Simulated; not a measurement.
# Sr6Ga2N6, a composed functional: a self-consistent calculation at fixed positions

Program: an electronic-structure code (development build), plane waves with its own PAW datasets. The cell is strained, with displaced atoms. It was generated, and needn't be a real material.

## Input

Lengths are in Å, energies in eV and positions fractional. Keys for the starting density, mixing and convergence are left out.

```yaml
crystal:
  lattice:
    - [7.758751, 0.032334, -0.159524]
    - [-3.851373, 6.659747, 0.109649]
    - [-0.113796, 0.024618, 5.575275]
  atoms:
    - { symbol: Sr, position: [0.358587, 0.283514, 0.231907] }
    - { symbol: Sr, position: [0.069556, 0.348159, 0.769834] }
    - { symbol: Sr, position: [0.71709, 0.061462, 0.246109] }
    - { symbol: Sr, position: [0.644089, 0.718309, 0.745306] }
    - { symbol: Sr, position: [0.92509, 0.63614, 0.258126] }
    - { symbol: Sr, position: [0.290725, 0.938923, 0.736367] }
    - { symbol: Ga, position: [0.332524, 0.672833, 0.250452] }
    - { symbol: Ga, position: [0.665986, 0.329982, 0.756723] }
    - { symbol: "N", position: [0.10119, 0.412172, 0.251731] }
    - { symbol: "N", position: [0.700302, 0.098433, 0.756724] }
    - { symbol: "N", position: [0.600523, 0.691872, 0.238475] }
    - { symbol: "N", position: [0.917664, 0.605034, 0.751611] }
    - { symbol: "N", position: [0.298146, 0.905155, 0.247775] }
    - { symbol: "N", position: [0.404806, 0.311387, 0.756802] }
kpoints:
  mp_grid: { grid: [3, 3, 3], shift: [0.0, 0.0, 0.0] }
magnetization:
  spin_polarized: false
scf:
  occupations: { method: tetrahedron }
  lower_state_search: "off"
hamiltonian:
  pseudopotentials: { kind: paw }
  xc: { exchange: { slater: 0.6, pbe: 0.4 }, correlation: pbe }
basis:
  ecutwfc: 420
```

## Result

- Free energy: -30437.0349 eV per cell, -2174.0739 eV per atom (its zero depends on the PAW datasets)
- Valence electrons: 116
- k-points at the start of the run: 14
- Spin: not polarised

Electrons near each atom are the smooth valence density's integral over a sphere (radii in Å: Sr 1.40, Ga 1.40, N 1.02). The spheres may overlap, only waves up to 11 Å⁻¹ are summed, and the values aren't ionic charges.

| Atom | Electrons |
|---|---|
| Sr 1 | 8.09 |
| Sr 2 | 8.09 |
| Sr 3 | 8.09 |
| Sr 4 | 8.08 |
| Sr 5 | 8.09 |
| Sr 6 | 8.09 |
| Ga 7 | 12.70 |
| Ga 8 | 12.62 |
| N 9 | 4.65 |
| N 10 | 4.67 |
| N 11 | 4.62 |
| N 12 | 4.59 |
| N 13 | 4.65 |
| N 14 | 4.65 |

Long-wave Fourier components of the smooth valence density, as the integral over the cell of the density times exp(-iG·r), in electrons:

| h k l | d, Å | Re | Im |
|---|---|---|---|
| 1 0 0 | 6.730 | -13.9 | 0.01 |
| 1 -1 0 | 6.680 | -14.0 | -0.06 |
| 0 1 0 | 6.676 | -13.1 | 0.01 |
| 0 0 1 | 5.572 | 1.99 | -0.04 |
| 1 -1 -1 | 4.365 | -17.0 | 0.60 |
| 1 0 -1 | 4.359 | 17.8 | 0.26 |
| 0 1 1 | 4.297 | 18.5 | -1.84 |
| 0 1 -1 | 4.258 | -20.3 | -2.92 |
| 1 0 1 | 4.228 | -18.7 | 0.03 |
| 1 -1 1 | 4.197 | 18.2 | 1.22 |
| 2 -1 0 | 3.877 | -5.81 | 0.86 |
| 1 1 0 | 3.874 | -4.62 | 0.26 |
| 1 -2 0 | 3.845 | -3.21 | 0.96 |
| 2 0 0 | 3.365 | -15.4 | 0.12 |

This state isn't known to be the ground state.
